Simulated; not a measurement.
# Mn2Ga2S4, r2SCAN: a self-consistent calculation at fixed positions

Program: an electronic-structure code (development build), plane waves with its own PAW datasets. The cell is disordered. It was generated, and needn't be a real material.

## Input

Lengths are in Å, energies in eV and positions fractional. Keys for the starting density, mixing and convergence are left out.

```yaml
crystal:
  lattice:
    - [5.693032, 0.085921, -1.006696]
    - [-0.589751, 5.294554, -0.166462]
    - [-0.79923, 0.129121, 5.439582]
  atoms:
    - { symbol: Mn, position: [0.44629, 0.29111, 0.824578] }
    - { symbol: Mn, position: [0.355118, 0.08644, 0.294333] }
    - { symbol: Ga, position: [0.988224, 0.484609, 0.597275] }
    - { symbol: Ga, position: [0.705594, 0.691959, 0.168995] }
    - { symbol: S, position: [0.28468, 0.580497, 0.27707] }
    - { symbol: S, position: [0.791393, 0.039238, 0.691184] }
    - { symbol: S, position: [0.398124, 0.789918, 0.71876] }
    - { symbol: S, position: [0.866582, 0.170473, 0.192584] }
kpoints:
  mp_grid: { grid: [4, 4, 4], shift: [0.5, 0.5, 0.0] }
magnetization:
  spin_polarized: false
scf:
  occupations: { method: fermi_dirac, width: 0.0149 }
  lower_state_search: "off"
hamiltonian:
  pseudopotentials: { kind: paw }
  xc: r2scan
basis:
  ecutwfc: 500
```

## Result

- Free energy: -19004.4023 eV per cell, -2375.5503 eV per atom (its zero depends on the PAW datasets)
- Energy extrapolated to zero smearing: -19004.3999 eV per cell
- Valence electrons: 80
- k-points at the start of the run: 32
- Spin: not polarised

Electrons near each atom are the smooth valence density's integral over a sphere (radii in Å: Mn 1.40, Ga 1.40, S 1.32). The spheres may overlap, only waves up to 11 Å⁻¹ are summed, and the values aren't ionic charges.

| Atom | Electrons |
|---|---|
| Mn 1 | 13.94 |
| Mn 2 | 13.89 |
| Ga 3 | 11.76 |
| Ga 4 | 11.75 |
| S 5 | 5.15 |
| S 6 | 5.08 |
| S 7 | 5.20 |
| S 8 | 5.14 |

Long-wave Fourier components of the smooth valence density, as its integral over the cell times exp(-iG·r), in electrons:

| h k l | d, Å | Re | Im |
|---|---|---|---|
| 1 0 0 | 5.465 | -12.7 | -2.36 |
| 0 1 0 | 5.308 | -3.63 | -8.49 |
| 0 0 1 | 5.218 | -3.12 | -4.33 |
| 1 0 -1 | 4.561 | -12.5 | 4.36 |
| 1 -1 0 | 3.993 | 0.14 | -9.24 |
| 0 1 -1 | 3.760 | -7.21 | 9.47 |
| 0 1 1 | 3.683 | 11.3 | -9.05 |
| 1 1 0 | 3.646 | -20.8 | 1.32 |
| 1 -1 -1 | 3.562 | 18.6 | 4.99 |
| 1 1 -1 | 3.364 | 22.2 | -4.60 |
| 1 0 1 | 3.291 | -10.0 | 7.20 |
| 1 -1 1 | 2.886 | 12.2 | -9.19 |
| 2 0 -1 | 2.813 | -4.51 | -25.1 |
| 2 0 0 | 2.733 | 3.00 | 18.3 |

This state isn't known to be the ground state.
